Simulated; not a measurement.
# F6FeNb, PBE: a self-consistent calculation at fixed positions

Program: an electronic-structure code (development build), plane waves with its own PAW datasets. The cell is strained, with displaced atoms. It was generated, and needn't be a real material.

## Input

Lengths are in Å, energies in eV and positions fractional. Keys for the starting density, mixing and convergence are left out.

```yaml
crystal:
  lattice:
    - [2.662402, 4.615158, 0.019978]
    - [-2.754246, 4.668184, 0.038876]
    - [0.014095, -3.064745, 4.686786]
  atoms:
    - { symbol: F, position: [0.354609, 0.165332, 0.261885] }
    - { symbol: F, position: [0.743717, 0.341134, 0.259696] }
    - { symbol: F, position: [0.161493, 0.743088, 0.264504] }
    - { symbol: F, position: [0.640881, 0.821481, 0.719559] }
    - { symbol: F, position: [0.254425, 0.638863, 0.732329] }
    - { symbol: F, position: [0.823825, 0.265246, 0.732781] }
    - { symbol: Fe, position: [0.999307, 0.00842, 0.007031] }
    - { symbol: Nb, position: [0.506258, 0.499498, 0.502794] }
kpoints:
  mp_grid: { grid: [4, 4, 4], shift: [0.0, 0.5, 0.5] }
magnetization:
  spin_polarized: false
scf:
  occupations: { method: gaussian, width: 0.2889 }
  lower_state_search: "off"
hamiltonian:
  pseudopotentials: { kind: paw }
  xc: pbe
basis:
  ecutwfc: 420
```

## Result

- Free energy: -13885.1619 eV per cell, -1735.6452 eV per atom (its zero depends on the PAW datasets)
- Energy extrapolated to zero smearing: -13885.0410 eV per cell
- Valence electrons: 71
- k-points at the start of the run: 32
- Spin: not polarised

Electrons near each atom are the smooth valence density's integral over a sphere (radii in Å: F 0.96, Fe 1.40, Nb 1.40). The spheres may overlap, only waves up to 11 Å⁻¹ are summed, and the values aren't ionic charges.

| Atom | Electrons |
|---|---|
| F 1 | 6.73 |
| F 2 | 6.76 |
| F 3 | 6.73 |
| F 4 | 6.76 |
| F 5 | 6.74 |
| F 6 | 6.76 |
| Fe 7 | 15.38 |
| Nb 8 | 12.35 |

Long-wave Fourier components of the smooth valence density, as its integral over the cell times exp(-iG·r), in electrons:

| h k l | d, Å | Re | Im |
|---|---|---|---|
| 0 0 1 | 4.706 | 0.20 | -0.62 |
| 0 1 0 | 4.492 | 1.90 | -0.93 |
| 1 0 0 | 4.407 | 2.25 | 0.52 |
| 1 1 -1 | 4.392 | 2.06 | 0.27 |
| 0 1 -1 | 3.901 | 29.3 | 0.72 |
| 1 1 0 | 3.900 | 29.2 | -0.67 |
| 1 0 -1 | 3.876 | 29.2 | 0.59 |
| 0 1 1 | 2.843 | 10.1 | -3.08 |
| 1 0 1 | 2.809 | 10.7 | -1.54 |
| 1 1 -2 | 2.792 | 10.5 | -0.41 |
| 1 2 -1 | 2.709 | 4.02 | -0.53 |
| 1 -1 0 | 2.708 | 3.41 | 0.02 |
| 2 1 -1 | 2.664 | 3.58 | -0.65 |
| 1 1 1 | 2.426 | 6.12 | -0.73 |

This state isn't known to be the ground state.
